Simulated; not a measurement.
# SrFeO2, a composed functional: a self-consistent calculation at fixed positions

Program: an electronic-structure code (development build), plane waves with its own PAW datasets. The cell is strained, with displaced atoms. It was generated, and needn't be a real material.

## Input

Lengths are in Å, energies in eV and positions fractional. Keys for the starting density, mixing and convergence are left out.

```yaml
crystal:
  lattice:
    - [3.960676, 0.02434, -0.001165]
    - [0.02434, 3.914174, -0.009895]
    - [-0.001015, -0.008615, 3.389237]
  atoms:
    - { symbol: Sr, position: [0.491233, 0.490132, 0.460428] }
    - { symbol: Fe, position: [0.021084, 0.028014, 0.980469] }
    - { symbol: O, position: [0.503135, 0.985241, 0.041568] }
    - { symbol: O, position: [0.96629, 0.487904, 0.989623] }
kpoints:
  mp_grid: { grid: [3, 3, 4], shift: [0, 0, 0] }
magnetization:
  spin_polarized: false
scf:
  occupations: { method: gaussian, width: 0.0556 }
hamiltonian:
  pseudopotentials: { kind: paw }
  xc: { preset: r2scan0, exx: 0.106 }
basis:
  ecutwfc: 500
```

## Result

The hybrid ran on the mesh above. Its free energy and density were then corrected to a 5×5×5 mesh, by adding the change that an r2SCAN run showed between the two meshes.

- Free energy: -9177.7379 eV per cell, -2294.4345 eV per atom (its zero depends on the PAW datasets)
- Valence electrons: 38
- k-points at the start of the run: 19
- Spin: not polarised

Electrons near each atom are the smooth valence density's integral over a sphere (radii in Å: Sr 1.40, Fe 1.40, O 0.95). The spheres may overlap, only waves up to 11 Å⁻¹ are summed, and the values aren't ionic charges.

| Atom | Electrons |
|---|---|
| Sr 1 | 8.18 |
| Fe 2 | 16.11 |
| O 3 | 5.73 |
| O 4 | 5.75 |

Long-wave Fourier components of the smooth valence density, as its integral over the cell times exp(-iG·r), in electrons:

| h k l | d, Å | Re | Im |
|---|---|---|---|
| 1 0 0 | 3.960 | 6.48 | -0.86 |
| 0 1 0 | 3.914 | 6.55 | -2.56 |
| 0 0 1 | 3.389 | 16.4 | -0.78 |
| 1 1 0 | 2.801 | 6.15 | -4.42 |
| 1 -1 0 | 2.767 | 6.61 | 0.36 |
| 1 0 -1 | 2.576 | 13.7 | -3.70 |
| 1 0 1 | 2.574 | 14.0 | 3.27 |
| 0 1 -1 | 2.569 | 13.4 | -2.40 |
| 0 1 1 | 2.556 | 13.7 | -0.65 |
| 1 1 -1 | 2.163 | -1.03 | -5.31 |
| 1 1 1 | 2.155 | -0.17 | -3.21 |
| 1 -1 1 | 2.147 | -0.04 | 1.43 |
| 1 -1 -1 | 2.140 | -0.37 | -0.75 |
| 2 0 0 | 1.980 | 16.0 | -0.84 |

This state isn't known to be the ground state.
